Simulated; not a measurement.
# Cs2Er2Zn2Te6, PBE: a self-consistent calculation at fixed positions

Program: an electronic-structure code (development build), plane waves with its own PAW datasets. The cell is a slab in vacuum. It was generated, and needn't be a real material.

## Input

Lengths are in Å, energies in eV and positions fractional. Keys for the starting density, mixing and convergence are left out.

```yaml
crystal:
  lattice:
    - [8.334969, 0.0, 0.0]
    - [-0.641156, 11.227293, 0.0]
    - [0.0, 0.0, 13.864197]
  atoms:
    - { symbol: Cs, position: [0.547435, 0.744141, 0.093135] }
    - { symbol: Cs, position: [0.599405, 0.247669, 0.244993] }
    - { symbol: Er, position: [0.074072, 0.001473, 0.162909] }
    - { symbol: Er, position: [0.076923, 0.495443, 0.170014] }
    - { symbol: Zn, position: [0.090684, 0.747049, 0.012961] }
    - { symbol: Zn, position: [0.942001, 0.250489, 0.037975] }
    - { symbol: Te, position: [0.37069, 0.942509, 0.279432] }
    - { symbol: Te, position: [0.787114, 0.443395, 0.061739] }
    - { symbol: Te, position: [0.780675, 0.053976, 0.060744] }
    - { symbol: Te, position: [0.36668, 0.553169, 0.275362] }
    - { symbol: Te, position: [0.965224, 0.743789, 0.189657] }
    - { symbol: Te, position: [0.179234, 0.242601, 0.157882] }
kpoints:
  mp_grid: { grid: [2, 2, 1], shift: [0.0, 0.0, 0.0] }
magnetization:
  spin_polarized: false
scf:
  occupations: { method: fermi_dirac }
  lower_state_search: "off"
hamiltonian:
  pseudopotentials: { kind: paw }
  xc: pbe
basis:
  ecutwfc: 420
```

## Result

- Free energy: -84036.4538 eV per cell, -7003.0378 eV per atom (its zero depends on the PAW datasets)
- Energy extrapolated to zero smearing: -84035.7844 eV per cell
- Valence electrons: 182
- k-points at the start of the run: 4
- Spin: not polarised

Electrons near each atom are the smooth valence density's integral over a sphere (radii in Å: Cs 1.40, Er 1.40, Zn 1.40, Te 1.40). The spheres may overlap, only waves up to 11 Å⁻¹ are summed, and the values aren't ionic charges.

| Atom | Electrons |
|---|---|
| Cs 1 | 6.69 |
| Cs 2 | 6.68 |
| Er 3 | 20.00 |
| Er 4 | 20.00 |
| Zn 5 | 10.93 |
| Zn 6 | 11.23 |
| Te 7 | 14.01 |
| Te 8 | 14.16 |
| Te 9 | 14.17 |
| Te 10 | 14.06 |
| Te 11 | 14.15 |
| Te 12 | 14.24 |

Long-wave Fourier components of the smooth valence density, as its integral over the cell times exp(-iG·r), in electrons:

| h k l | d, Å | Re | Im |
|---|---|---|---|
| 0 0 1 | 13.864 | 89.6 | -124 |
| 0 1 0 | 11.227 | -0.34 | -0.68 |
| 0 1 1 | 8.725 | 2.10 | -7.25 |
| 0 1 -1 | 8.725 | -1.55 | -8.71 |
| 1 0 0 | 8.321 | 49.9 | -17.2 |
| 1 0 1 | 7.135 | 20.4 | -10.7 |
| 1 0 -1 | 7.135 | 77.3 | 40.2 |
| 0 0 2 | 6.932 | -25.9 | -81.5 |
| 1 -1 0 | 6.875 | -13.1 | 3.72 |
| 1 1 0 | 6.510 | 11.3 | -3.23 |
| 1 -1 1 | 6.160 | -6.75 | 6.63 |
| 1 -1 -1 | 6.160 | -7.07 | 3.29 |
| 0 1 2 | 5.898 | -9.50 | -9.77 |
| 0 1 -2 | 5.898 | 13.0 | -9.45 |

This state isn't known to be the ground state.
